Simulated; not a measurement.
# B4Se2Fe10, a composed functional: a self-consistent calculation at fixed positions

Program: an electronic-structure code (development build), plane waves with its own PAW datasets. The cell is a known structure type with other elements put in, at an estimated volume. It was generated, and needn't be a real material.

## Input

Lengths are in Å, energies in eV and positions fractional. Keys for the starting density, mixing and convergence are left out.

```yaml
crystal:
  lattice:
    - [0.0, 5.735395, 0.0]
    - [5.735395, 0.0, 0.0]
    - [2.867698, 2.867698, -5.404789]
  atoms:
    - { symbol: B, position: [0.875, 0.375, 0.0] }
    - { symbol: B, position: [0.375, 0.125, 0.0] }
    - { symbol: B, position: [0.125, 0.625, 0.0] }
    - { symbol: B, position: [0.625, 0.875, 0.0] }
    - { symbol: Se, position: [0.25, 0.25, 0.5] }
    - { symbol: Se, position: [0.75, 0.75, 0.5] }
    - { symbol: Fe, position: [0.0, 0.0, 0.0] }
    - { symbol: Fe, position: [0.5, 0.5, 0.0] }
    - { symbol: Fe, position: [0.809, 0.309, 0.72] }
    - { symbol: Fe, position: [0.309, 0.471, 0.72] }
    - { symbol: Fe, position: [0.471, 0.971, 0.72] }
    - { symbol: Fe, position: [0.971, 0.809, 0.72] }
    - { symbol: Fe, position: [0.691, 0.529, 0.28] }
    - { symbol: Fe, position: [0.191, 0.691, 0.28] }
    - { symbol: Fe, position: [0.029, 0.191, 0.28] }
    - { symbol: Fe, position: [0.529, 0.029, 0.28] }
kpoints:
  mp_grid: { grid: [4, 4, 4], shift: [0.0, 0.0, 0.5] }
magnetization:
  spin_polarized: false
scf:
  occupations: { method: fermi_dirac }
  lower_state_search: "off"
hamiltonian:
  pseudopotentials: { kind: paw }
  xc: { exchange: pbe, correlation: none }
basis:
  ecutwfc: 420
```

## Result

- Free energy: -55921.9053 eV per cell, -3495.1191 eV per atom (its zero depends on the PAW datasets)
- Energy extrapolated to zero smearing: -55921.4251 eV per cell
- Valence electrons: 204
- k-points at the start of the run: 11
- Spin: not polarised

Electrons near each atom are the smooth valence density's integral over a sphere (radii in Å: B 1.15, Se 1.40, Fe 1.40). The spheres may overlap, only waves up to 11 Å⁻¹ are summed, and the values aren't ionic charges.

| Atom | Electrons |
|---|---|
| B 1 | 2.90 |
| B 2 | 2.90 |
| B 3 | 2.90 |
| B 4 | 2.90 |
| Se 5 | 15.57 |
| Se 6 | 15.57 |
| Fe 7 | 16.08 |
| Fe 8 | 16.08 |
| Fe 9 | 15.90 |
| Fe 10 | 15.90 |
| Fe 11 | 15.90 |
| Fe 12 | 15.90 |
| Fe 13 | 15.90 |
| Fe 14 | 15.90 |
| Fe 15 | 15.90 |
| Fe 16 | 15.90 |

Long-wave Fourier components of the smooth valence density, as its integral over the cell times exp(-iG·r), in electrons:

| h k l | d, Å | Re | Im |
|---|---|---|---|
| 0 0 1 | 5.405 | -11.1 | 0.00 |
| 1 1 1 | 4.056 | 22.7 | 0.00 |
| 1 -1 0 | 4.056 | 22.7 | 0.00 |
| 1 1 2 | 3.244 | 2.47 | 0.00 |
| 1 -1 1 | 3.244 | 2.47 | 0.00 |
| 1 -1 -1 | 3.244 | 2.47 | 0.00 |
| 1 1 0 | 3.244 | 2.47 | 0.00 |
| 0 2 1 | 2.868 | -3.62 | 0.00 |
| 2 0 1 | 2.868 | -3.62 | 0.00 |
| 0 0 2 | 2.702 | -33.8 | 0.00 |
| 0 2 2 | 2.533 | 9.24 | 0.00 |
| 2 0 2 | 2.533 | 9.24 | 0.00 |
| 0 2 0 | 2.533 | 9.24 | 0.00 |
| 2 0 0 | 2.533 | 9.24 | 0.00 |

This state isn't known to be the ground state.
